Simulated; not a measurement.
# HoRh3B, r2SCAN +U: a self-consistent calculation at fixed positions

Program: an electronic-structure code (development build), plane waves with its own PAW datasets. The cell is strained, with displaced atoms. It was generated, and needn't be a real material.

## Input

Lengths are in Å, energies in eV and positions fractional. Keys for the starting density, mixing and convergence are left out.

```yaml
crystal:
  lattice:
    - [4.288894, 0.007977, 0.009]
    - [0.007977, 4.220251, -0.003645]
    - [0.009, -0.003645, 4.254294]
  atoms:
    - { symbol: Ho, position: [0.01277, 0.975368, 0.017662], spin: 4.0 }
    - { symbol: Rh, position: [0.991651, 0.486296, 0.52851], spin: 1.0 }
    - { symbol: Rh, position: [0.475105, 0.012695, 0.480056], spin: 1.0 }
    - { symbol: Rh, position: [0.491535, 0.521498, 0.014018], spin: 1.0 }
    - { symbol: B, position: [0.502793, 0.497908, 0.470733] }
kpoints:
  mp_grid: { grid: [4, 4, 4], shift: [0.5, 0.5, 0.5] }
magnetization:
  spin_polarized: true
scf:
  occupations: { method: cold, width: 0.0413 }
hamiltonian:
  pseudopotentials: { kind: paw }
  xc: r2scan
  hubbard:
    projectors: all-electron-ortho-atomic
    sites: [{ species: Ho, l: f, u: 3.05, j: 0.48 }]
basis:
  ecutwfc: 500
```

## Result

- Free energy: -30738.5572 eV per cell, -6147.7114 eV per atom (its zero depends on the PAW datasets)
- Energy extrapolated to zero smearing: -30738.5572 eV per cell
- Valence electrons: 75
- k-points at the start of the run: 32
- Spin: collinear
- Total spin moment of the cell: about 3.5 μB

Electrons near each atom are the smooth valence density's integral over a sphere (radii in Å: Ho 1.40, Rh 1.40, B 1.15). The spheres may overlap, only waves up to 11 Å⁻¹ are summed, and the values aren't ionic charges. The spin moments are the program's own, from other spheres that don't overlap.

| Atom | Electrons | Spin moment, μB |
|---|---|---|
| Ho 1 | 18.82 | 4.04 |
| Rh 2 | 16.37 | -0.21 |
| Rh 3 | 16.44 | -0.19 |
| Rh 4 | 16.47 | -0.17 |
| B 5 | 3.34 | 0.02 |

Eigenvalues of the Hubbard occupation matrices (spin up; spin down):

- Ho 1 4f: 1.00 1.00 1.00 1.00 1.00 1.00 1.00; 0.01 0.01 0.01 0.01 1.00 1.00 1.00

Long-wave Fourier components of the smooth valence density, as its integral over the cell times exp(-iG·r), in electrons:

| h k l | d, Å | Re | Im |
|---|---|---|---|
| 1 0 0 | 4.289 | 1.00 | -3.39 |
| 0 0 1 | 4.254 | 1.09 | -2.67 |
| 0 1 0 | 4.220 | 0.84 | 2.07 |
| 1 0 1 | 3.027 | 3.36 | 2.44 |
| 1 0 -1 | 3.014 | 4.32 | -3.58 |
| 1 1 0 | 3.014 | 4.03 | -2.21 |
| 1 -1 0 | 3.002 | 3.69 | -3.34 |
| 0 1 -1 | 2.999 | 3.32 | 8.79 |
| 0 1 1 | 2.994 | 4.13 | 1.79 |
| 1 1 1 | 2.461 | 36.6 | -0.70 |
| 1 -1 1 | 2.458 | 35.4 | -1.88 |
| 1 1 -1 | 2.457 | 36.2 | 4.68 |
| 1 -1 -1 | 2.448 | 36.1 | 3.48 |
| 2 0 0 | 2.144 | 32.2 | 2.20 |

This state isn't known to be the ground state. An open f shell has many self-consistent states, and a run often ends in a higher one.
